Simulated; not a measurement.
# O6Ba2Si2Ca, a composed functional: a self-consistent calculation at fixed positions

Program: an electronic-structure code (development build), plane waves with its own PAW datasets. The cell is a slab in vacuum. It was generated, and needn't be a real material.

## Input

Lengths are in Å, energies in eV and positions fractional. Keys for the starting density, mixing and convergence are left out.

```yaml
crystal:
  lattice:
    - [5.672531, 0.0, 0.0]
    - [0.065403, -8.7194, 0.0]
    - [0.0, 0.0, 19.85957264]
  atoms:
    - { symbol: O, position: [0.140962, 0.615187, 0.49242505] }
    - { symbol: O, position: [0.134648, 0.137781, 0.42800518] }
    - { symbol: Ba, position: [0.661909, 0.192963, 0.47425788] }
    - { symbol: Ba, position: [0.657536, 0.582272, 0.45297814] }
    - { symbol: O, position: [0.908698, 0.413751, 0.54373116] }
    - { symbol: O, position: [0.426511, 0.950773, 0.55168793] }
    - { symbol: O, position: [0.877388, 0.953114, 0.5513579] }
    - { symbol: O, position: [0.359822, 0.413761, 0.54846974] }
    - { symbol: Si, position: [0.135202, 0.477187, 0.52651198] }
    - { symbol: Si, position: [0.638453, 0.891035, 0.57199482] }
    - { symbol: Ca, position: [0.145269, 0.892098, 0.45928957] }
kpoints:
  mp_grid: { grid: [3, 2, 1], shift: [0.5, 0.5, 0.0] }
magnetization:
  spin_polarized: false
scf:
  occupations: { method: gaussian, width: 0.0403 }
  lower_state_search: "off"
hamiltonian:
  pseudopotentials: { kind: paw }
  xc: { exchange: r2scan, correlation: pbe }
efield:
  axis: 3
  dipole_correction: true
basis:
  ecutwfc: 500
```

## Result

- Free energy: -18441.5121 eV per cell, -1676.5011 eV per atom (its zero depends on the PAW datasets)
- Energy extrapolated to zero smearing: -18441.5121 eV per cell
- Valence electrons: 74
- k-points at the start of the run: 3
- Spin: not polarised

Electrons near each atom are the smooth valence density's integral over a sphere (radii in Å: O 0.95, Ba 1.40, Si 1.40, Ca 1.40). The spheres may overlap, only waves up to 11 Å⁻¹ are summed, and the values aren't ionic charges.

| Atom | Electrons |
|---|---|
| O 1 | 6.05 |
| O 2 | 5.51 |
| Ba 3 | 7.31 |
| Ba 4 | 7.33 |
| O 5 | 5.96 |
| O 6 | 6.01 |
| O 7 | 5.86 |
| O 8 | 5.93 |
| Si 9 | 9.43 |
| Si 10 | 7.01 |
| Ca 11 | 8.44 |

Long-wave Fourier components of the smooth valence density, as its integral over the cell times exp(-iG·r), in electrons:

| h k l | d, Å | Re | Im |
|---|---|---|---|
| 0 0 1 | 19.860 | -69.8 | 0.05 |
| 0 0 2 | 9.930 | 58.1 | -0.41 |
| 0 1 0 | 8.719 | 2.78 | -0.06 |
| 0 1 1 | 7.984 | -2.88 | -0.67 |
| 0 1 -1 | 7.984 | -1.19 | 0.50 |
| 0 0 3 | 6.620 | -41.9 | 1.12 |
| 0 1 2 | 6.552 | 1.19 | 1.72 |
| 0 1 -2 | 6.552 | -1.11 | -0.66 |
| 1 0 0 | 5.672 | 5.30 | -3.52 |
| 1 0 1 | 5.454 | -6.91 | 1.29 |
| 1 0 -1 | 5.454 | -3.38 | 5.55 |
| 0 1 3 | 5.272 | 1.95 | -3.03 |
| 0 1 -3 | 5.272 | 3.17 | 0.55 |
| 0 0 4 | 4.965 | 24.5 | -2.01 |

This state isn't known to be the ground state.
